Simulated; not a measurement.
# Cd2, PBE: a self-consistent calculation at fixed positions

Program: an electronic-structure code (development build), plane waves with its own PAW datasets. The cell matches entry 9008490 of the Crystallography Open Database, at 0.997 times its volume per atom.

## Input

Lengths are in Å, energies in eV and positions fractional. Keys for the starting density, mixing and convergence are left out.

```yaml
crystal:
  lattice:
    - [2.976213, 0.0, 0.0]
    - [1.488102, 2.577479, 0.0]
    - [0.0, 0.0, 5.61264]
  atoms:
    - { symbol: Cd, position: [0.66666, 0.66667, 0.25] }
    - { symbol: Cd, position: [0.33333, 0.33333, 0.75] }
kpoints:
  mp_grid: { grid: [7, 7, 3], shift: [0.0, 0.0, 0.5] }
magnetization:
  spin_polarized: false
scf:
  occupations: { method: fermi_dirac }
  lower_state_search: "off"
hamiltonian:
  pseudopotentials: { kind: paw }
  xc: pbe
basis:
  ecutwfc: 420
```

## Result

- Free energy: -16508.9270 eV per cell, -8254.4635 eV per atom (its zero depends on the PAW datasets)
- Energy extrapolated to zero smearing: -16508.9222 eV per cell
- Valence electrons: 40
- k-points at the start of the run: 16
- Spin: not polarised

Electrons near each atom are the smooth valence density's integral over a sphere (radii in Å: Cd 1.40). The spheres may overlap, only waves up to 11 Å⁻¹ are summed, and the values aren't ionic charges.

| Atom | Electrons |
|---|---|
| Cd 1 | 18.74 |
| Cd 2 | 18.74 |

Long-wave Fourier components of the smooth valence density, as its integral over the cell times exp(-iG·r), in electrons:

| h k l | d, Å | Re | Im |
|---|---|---|---|
| 0 0 2 | 2.806 | -25.7 | 0.00 |
| 1 1 0 | 2.578 | -12.0 | 0.00 |
| 1 0 0 | 2.578 | -12.0 | 0.00 |
| 0 1 0 | 2.578 | -12.0 | 0.00 |
| 1 1 1 | 2.342 | -19.0 | 0.00 |
| 1 1 -1 | 2.342 | 19.0 | 0.00 |
| 1 0 1 | 2.342 | 19.0 | 0.00 |
| 1 0 -1 | 2.342 | -19.0 | 0.00 |
| 0 1 1 | 2.342 | 19.0 | 0.00 |
| 0 1 -1 | 2.342 | -19.0 | 0.00 |
| 1 0 2 | 1.898 | 8.64 | 0.00 |
| 1 0 -2 | 1.898 | 8.64 | 0.00 |
| 1 1 2 | 1.898 | 8.64 | 0.00 |
| 1 1 -2 | 1.898 | 8.64 | 0.00 |

This state isn't known to be the ground state.
